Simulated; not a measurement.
# Cu2Sc2O4, r2SCAN: a self-consistent calculation at fixed positions

Program: an electronic-structure code (development build), plane waves with its own PAW datasets. The cell matches entry 4000166 of the Crystallography Open Database, at 0.987 times its volume per atom.

## Input

Lengths are in Å, energies in eV and positions fractional. Keys for the starting density, mixing and convergence are left out.

```yaml
crystal:
  lattice:
    - [3.22170761, 0.0, 0.0]
    - [-1.6108538, 2.79008223, 0.0]
    - [0.0, 0.0, 11.37360262]
  atoms:
    - { symbol: Cu, position: [0.3333, 0.6667, 0.25] }
    - { symbol: Cu, position: [0.6666, 0.3333, 0.75] }
    - { symbol: Sc, position: [0.0, 0.0, 0.0] }
    - { symbol: Sc, position: [0.0, 0.0, 0.5] }
    - { symbol: O, position: [0.3333, 0.6667, 0.08984] }
    - { symbol: O, position: [0.6666, 0.3333, 0.58984] }
    - { symbol: O, position: [0.3333, 0.6667, 0.41016] }
    - { symbol: O, position: [0.6667, 0.3334, 0.91016] }
kpoints:
  mp_grid: { grid: [6, 6, 2], shift: [0.0, 0.0, 0.5] }
magnetization:
  spin_polarized: false
scf:
  occupations: { method: fermi_dirac }
hamiltonian:
  pseudopotentials: { kind: paw }
  xc: r2scan
basis:
  ecutwfc: 500
```

## Result

- Free energy: -19828.3612 eV per cell, -2478.5452 eV per atom (its zero depends on the PAW datasets)
- Energy extrapolated to zero smearing: -19828.3612 eV per cell
- Valence electrons: 84
- k-points at the start of the run: 36
- Spin: not polarised

Electrons near each atom are the smooth valence density's integral over a sphere (radii in Å: Cu 1.40, Sc 1.40, O 0.95). The spheres may overlap, only waves up to 11 Å⁻¹ are summed, and the values aren't ionic charges.

| Atom | Electrons |
|---|---|
| Cu 1 | 19.05 |
| Cu 2 | 19.05 |
| Sc 3 | 9.91 |
| Sc 4 | 9.91 |
| O 5 | 5.82 |
| O 6 | 5.82 |
| O 7 | 5.82 |
| O 8 | 5.82 |

Long-wave Fourier components of the smooth valence density, as its integral over the cell times exp(-iG·r), in electrons:

| h k l | d, Å | Re | Im |
|---|---|---|---|
| 0 0 2 | 5.687 | -7.24 | 0.00 |
| 0 0 4 | 2.843 | 29.5 | 0.00 |
| 0 1 0 | 2.790 | -10.9 | 0.00 |
| 1 0 0 | 2.790 | -11.0 | -0.01 |
| 1 -1 0 | 2.790 | -11.0 | -0.01 |
| 0 1 1 | 2.710 | 31.8 | 0.00 |
| 0 1 -1 | 2.710 | -31.8 | 0.00 |
| 1 0 1 | 2.710 | -31.8 | -0.01 |
| 1 0 -1 | 2.710 | 31.8 | 0.01 |
| 1 -1 1 | 2.710 | 31.8 | 0.01 |
| 1 -1 -1 | 2.710 | -31.8 | -0.01 |
| 0 1 2 | 2.505 | 20.5 | 0.00 |
| 0 1 -2 | 2.505 | 20.5 | 0.00 |
| 1 0 2 | 2.505 | 20.5 | 0.01 |

This state isn't known to be the ground state.
